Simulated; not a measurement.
# Pd2SnMn, r2SCAN with spin-orbit coupling: a self-consistent calculation at fixed positions

Program: an electronic-structure code (development build), plane waves with its own PAW datasets. The cell is strained, with displaced atoms. It was generated, and needn't be a real material.

## Input

Lengths are in Å, energies in eV and positions fractional. Keys for the starting density, mixing and convergence are left out.

```yaml
crystal:
  lattice:
    - [-0.060348, 3.157028, 3.184136]
    - [3.138878, -0.053962, 3.177749]
    - [3.158467, 3.17023, -0.07355]
  atoms:
    - { symbol: Pd, position: [0.491621, 0.443794, 0.481255] }
    - { symbol: Sn, position: [0.711936, 0.746498, 0.756364] }
    - { symbol: Mn, position: [0.249763, 0.260037, 0.209569] }
    - { symbol: Pd, position: [0.948892, 0.077287, 0.953508] }
kpoints:
  mp_grid: { grid: [5, 5, 5], shift: [0.5, 0.5, 0.0] }
magnetization:
  noncollinear: true
  spin_orbit: true
scf:
  occupations: { method: methfessel_paxton, width: 0.2913 }
hamiltonian:
  pseudopotentials: { kind: paw_fr }
  xc: r2scan
basis:
  ecutwfc: 500
```

## Result

- Free energy: -23886.8063 eV per cell, -5971.7016 eV per atom (its zero depends on the PAW datasets)
- Energy extrapolated to zero smearing: -23886.8030 eV per cell
- Valence electrons: 65
- k-points at the start of the run: 63
- Spin: spinor wavefunctions, with every site's spin moment under 0.01 μB

Electrons near each atom are the smooth valence density's integral over a sphere (radii in Å: Pd 1.40, Sn 1.40, Mn 1.40). The spheres may overlap, only waves up to 11 Å⁻¹ are summed, and the values aren't ionic charges.

| Atom | Electrons |
|---|---|
| Pd 1 | 17.46 |
| Sn 2 | 12.42 |
| Mn 3 | 14.31 |
| Pd 4 | 17.49 |

Long-wave Fourier components of the smooth valence density, as the integral over the cell of the density times exp(-iG·r), in electrons:

| h k l | d, Å | Re | Im |
|---|---|---|---|
| 0 0 1 | 3.730 | 2.84 | 0.59 |
| 1 0 0 | 3.710 | -2.92 | 1.19 |
| 0 1 0 | 3.700 | -1.67 | -13.0 |
| 1 1 1 | 3.618 | 1.53 | -2.82 |
| 1 1 0 | 3.216 | 4.29 | 1.30 |
| 1 0 1 | 3.190 | 3.22 | 4.72 |
| 0 1 1 | 3.178 | 3.73 | 1.29 |
| 1 0 -1 | 2.290 | 31.9 | -0.76 |
| 0 1 -1 | 2.289 | 29.2 | -6.44 |
| 1 -1 0 | 2.266 | 28.8 | 5.60 |
| 2 1 1 | 2.241 | 28.6 | 12.8 |
| 1 1 2 | 2.237 | 28.2 | 13.4 |
| 1 2 1 | 2.233 | 27.6 | 6.10 |
| 1 1 -1 | 1.959 | -4.26 | -7.39 |

A later search on this cell and these settings reached a lower state, so the state above isn't the ground state.
